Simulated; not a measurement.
# O6WBa2Ni, PBEsol: a self-consistent calculation at fixed positions

Program: an electronic-structure code (development build), plane waves with its own PAW datasets. The cell is a slab in vacuum. It was generated, and needn't be a real material.

## Input

Lengths are in Å, energies in eV and positions fractional. Keys for the starting density, mixing and convergence are left out.

```yaml
crystal:
  lattice:
    - [5.670794, 0.0, 0.0]
    - [-0.025102, 5.515698, 0.0]
    - [0.0, 0.0, 19.18443314]
  atoms:
    - { symbol: O, position: [0.342211, 0.625491, 0.44474436] }
    - { symbol: O, position: [0.341315, 0.100777, 0.44355709] }
    - { symbol: O, position: [0.877289, 0.082611, 0.44634466] }
    - { symbol: O, position: [0.891574, 0.64692, 0.44306756] }
    - { symbol: O, position: [0.115002, 0.821178, 0.53738795] }
    - { symbol: O, position: [0.604597, 0.331806, 0.55693244] }
    - { symbol: W, position: [0.124334, 0.874117, 0.44530952] }
    - { symbol: Ba, position: [0.607627, 0.832012, 0.54909493] }
    - { symbol: Ba, position: [0.1106, 0.342708, 0.54778698] }
    - { symbol: Ni, position: [0.621355, 0.367728, 0.44656818] }
kpoints:
  mp_grid: { grid: [3, 3, 1], shift: [0.0, 0.5, 0.0] }
magnetization:
  spin_polarized: false
scf:
  occupations: { method: methfessel_paxton, width: 0.0116 }
  lower_state_search: "off"
hamiltonian:
  pseudopotentials: { kind: paw }
  xc: pbesol
efield:
  axis: 3
  dipole_correction: true
  amplitude: -0.076
basis:
  ecutwfc: 420
```

## Result

- Free energy: -31153.5662 eV per cell, -3115.3566 eV per atom (its zero depends on the PAW datasets)
- Energy extrapolated to zero smearing: -31153.5660 eV per cell
- Valence electrons: 88
- k-points at the start of the run: 5
- Spin: not polarised

Electrons near each atom are the smooth valence density's integral over a sphere (radii in Å: O 0.95, W 1.40, Ba 1.40, Ni 1.38). The spheres may overlap, only waves up to 11 Å⁻¹ are summed, and the values aren't ionic charges.

| Atom | Electrons |
|---|---|
| O 1 | 5.71 |
| O 2 | 5.79 |
| O 3 | 5.73 |
| O 4 | 5.73 |
| O 5 | 5.79 |
| O 6 | 5.51 |
| W 7 | 14.47 |
| Ba 8 | 7.39 |
| Ba 9 | 7.39 |
| Ni 10 | 17.25 |

Long-wave Fourier components of the smooth valence density, as its integral over the cell times exp(-iG·r), in electrons:

| h k l | d, Å | Re | Im |
|---|---|---|---|
| 0 0 1 | 19.184 | -82.1 | -9.49 |
| 0 0 2 | 9.592 | 66.0 | 17.6 |
| 0 0 3 | 6.395 | -43.0 | -23.0 |
| 1 0 0 | 5.671 | -2.13 | 1.28 |
| 0 1 0 | 5.516 | -2.09 | -1.59 |
| 1 0 1 | 5.438 | 1.93 | -1.33 |
| 1 0 -1 | 5.438 | 1.84 | -0.92 |
| 0 1 1 | 5.301 | 1.92 | 1.31 |
| 0 1 -1 | 5.301 | 1.91 | 1.49 |
| 1 0 2 | 4.881 | -1.48 | 0.82 |
| 1 0 -2 | 4.881 | -0.88 | 0.56 |
| 0 0 4 | 4.796 | 17.8 | 25.2 |
| 0 1 2 | 4.782 | -1.16 | -0.86 |
| 0 1 -2 | 4.782 | -1.66 | -0.86 |

This state isn't known to be the ground state.
